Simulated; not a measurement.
# Si8Ca4Cu8, RPBE: a self-consistent calculation at fixed positions

Program: an electronic-structure code (development build), plane waves with its own PAW datasets. The cell is a slab in vacuum. It was generated, and needn't be a real material.

## Input

Lengths are in Å, energies in eV and positions fractional. Keys for the starting density, mixing and convergence are left out.

```yaml
crystal:
  lattice:
    - [4.035459, 0.0, 0.0]
    - [-0.022233, 3.967776, 0.0]
    - [0.0, 0.0, 34.78940224]
  atoms:
    - { symbol: Si, position: [0.734564, 0.781312, 0.3406996] }
    - { symbol: Si, position: [0.368457, 0.293407, 0.48212291] }
    - { symbol: Si, position: [0.801047, 0.879387, 0.62222722] }
    - { symbol: Si, position: [0.258588, 0.228238, 0.75567272] }
    - { symbol: Si, position: [0.844479, 0.831812, 0.2836458] }
    - { symbol: Si, position: [0.353601, 0.315183, 0.42243949] }
    - { symbol: Si, position: [0.757067, 0.763362, 0.56206301] }
    - { symbol: Si, position: [0.261784, 0.247822, 0.69773706] }
    - { symbol: Ca, position: [0.268399, 0.374391, 0.31427917] }
    - { symbol: Ca, position: [0.809761, 0.831242, 0.45882715] }
    - { symbol: Ca, position: [0.278442, 0.285387, 0.59143107] }
    - { symbol: Ca, position: [0.768245, 0.784739, 0.73862211] }
    - { symbol: Cu, position: [0.854315, 0.284588, 0.25106916] }
    - { symbol: Cu, position: [0.270164, 0.82742, 0.38902043] }
    - { symbol: Cu, position: [0.690751, 0.336509, 0.52499235] }
    - { symbol: Cu, position: [0.216139, 0.783501, 0.65228835] }
    - { symbol: Cu, position: [0.387544, 0.759252, 0.24432728] }
    - { symbol: Cu, position: [0.789042, 0.327661, 0.38703268] }
    - { symbol: Cu, position: [0.239298, 0.765767, 0.52049581] }
    - { symbol: Cu, position: [0.724164, 0.349061, 0.65795203] }
kpoints:
  mp_grid: { grid: [5, 5, 1], shift: [0.0, 0.5, 0.0] }
magnetization:
  spin_polarized: false
scf:
  occupations: { method: fermi_dirac, width: 0.0182 }
  lower_state_search: "off"
hamiltonian:
  pseudopotentials: { kind: paw }
  xc: rpbe
efield:
  axis: 3
  dipole_correction: true
basis:
  ecutwfc: 420
```

## Result

- Free energy: -65436.6598 eV per cell, -3271.8330 eV per atom (its zero depends on the PAW datasets)
- Energy extrapolated to zero smearing: -65436.6546 eV per cell
- Valence electrons: 224
- k-points at the start of the run: 13
- Spin: not polarised

Electrons near each atom are the smooth valence density's integral over a sphere (radii in Å: Si 1.40, Ca 1.40, Cu 1.40). The spheres may overlap, only waves up to 11 Å⁻¹ are summed, and the values aren't ionic charges.

| Atom | Electrons |
|---|---|
| Si 1 | 3.71 |
| Si 2 | 4.22 |
| Si 3 | 4.16 |
| Si 4 | 3.54 |
| Si 5 | 4.04 |
| Si 6 | 4.02 |
| Si 7 | 3.86 |
| Si 8 | 3.73 |
| Ca 9 | 8.68 |
| Ca 10 | 8.67 |
| Ca 11 | 8.67 |
| Ca 12 | 8.55 |
| Cu 13 | 18.59 |
| Cu 14 | 18.67 |
| Cu 15 | 19.13 |
| Cu 16 | 18.93 |
| Cu 17 | 18.35 |
| Cu 18 | 18.72 |
| Cu 19 | 18.78 |
| Cu 20 | 18.81 |

Long-wave Fourier components of the smooth valence density, as its integral over the cell times exp(-iG·r), in electrons:

| h k l | d, Å | Re | Im |
|---|---|---|---|
| 0 0 1 | 34.789 | -128 | -19.6 |
| 0 0 2 | 17.395 | -16.4 | -7.41 |
| 0 0 3 | 11.597 | 31.2 | 23.5 |
| 0 0 4 | 8.697 | 15.7 | 12.3 |
| 0 0 5 | 6.958 | -4.74 | -26.9 |
| 0 0 6 | 5.798 | -8.41 | -29.6 |
| 0 0 7 | 4.970 | -41.5 | 80.6 |
| 0 0 8 | 4.349 | 68.1 | -59.8 |
| 1 0 0 | 4.035 | -4.50 | 1.06 |
| 1 0 1 | 4.008 | 0.97 | 3.21 |
| 1 0 -1 | 4.008 | 4.94 | 0.70 |
| 0 1 0 | 3.968 | -15.0 | 5.52 |
| 0 1 1 | 3.942 | 6.20 | -1.30 |
| 0 1 -1 | 3.942 | 12.5 | -3.74 |

This state isn't known to be the ground state.
